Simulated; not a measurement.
# TmAs, PBE +U with spin-orbit coupling: a self-consistent calculation at fixed positions

Program: an electronic-structure code (development build), plane waves with its own PAW datasets. The cell is strained, with displaced atoms. It was generated, and needn't be a real material.

## Input

Lengths are in Å, energies in eV and positions fractional. Keys for the starting density, mixing and convergence are left out.

```yaml
crystal:
  lattice:
    - [-0.004659, 2.871144, 2.891154]
    - [2.911996, -0.028308, 2.914803]
    - [2.886177, 2.868975, -0.00249]
  atoms:
    - { symbol: Tm, position: [0.019069, 0.994508, 0.9884] }
    - { symbol: As, position: [0.48755, 0.526396, 0.497235] }
kpoints:
  mp_grid: { grid: [5, 5, 5], shift: [0.0, 0.0, 0.0] }
magnetization:
  noncollinear: true
  spin_orbit: true
scf:
  occupations: { method: cold, width: 0.1664 }
hamiltonian:
  pseudopotentials: { kind: paw_fr }
  xc: pbe
  hubbard:
    projectors: all-electron-ortho-atomic
    sites: [{ species: Tm, l: f, u_eff: 1.65 }]
basis:
  ecutwfc: 420
```

## Result

- Free energy: -17784.6750 eV per cell, -8892.3375 eV per atom (its zero depends on the PAW datasets)
- Energy extrapolated to zero smearing: -17784.6647 eV per cell
- Valence electrons: 38
- k-points at the start of the run: 63
- Spin: spinor wavefunctions, with every site's spin moment under 0.01 μB

Electrons near each atom are the smooth valence density's integral over a sphere (radii in Å: Tm 1.40, As 1.40). The spheres may overlap, only waves up to 11 Å⁻¹ are summed, and the values aren't ionic charges.

| Atom | Electrons |
|---|---|
| Tm 1 | 20.78 |
| As 2 | 14.17 |

Eigenvalues of the Hubbard occupation matrices (spin and orbital together):

- Tm 1 4f: 0.24 0.24 0.99 0.99 0.99 0.99 0.99 0.99 1.00 1.00 1.00 1.00 1.00 1.00

Long-wave Fourier components of the smooth valence density, as its integral over the cell times exp(-iG·r), in electrons:

| h k l | d, Å | Re | Im |
|---|---|---|---|
| 0 1 0 | 3.375 | 5.96 | 2.39 |
| 1 0 0 | 3.338 | 5.71 | -2.85 |
| 0 0 1 | 3.335 | 5.76 | 1.03 |
| 1 1 1 | 3.331 | 5.82 | 0.56 |
| 1 1 0 | 2.904 | 25.2 | -2.18 |
| 0 1 1 | 2.901 | 25.1 | 0.18 |
| 1 0 1 | 2.884 | 25.1 | 0.23 |
| 1 2 1 | 2.060 | 19.0 | -1.45 |
| 1 -1 0 | 2.056 | 18.8 | -0.06 |
| 0 1 -1 | 2.056 | 19.1 | -1.79 |
| 1 0 -1 | 2.045 | 18.9 | -1.82 |
| 2 1 1 | 2.037 | 18.9 | -1.50 |
| 1 1 2 | 2.035 | 19.0 | 0.33 |
| 1 2 0 | 1.760 | 4.14 | 1.05 |

A later search on this cell and these settings reached a state 290 meV per atom lower, so the state above isn't the ground state. An open f shell has many self-consistent states, and a run often ends in a higher one.
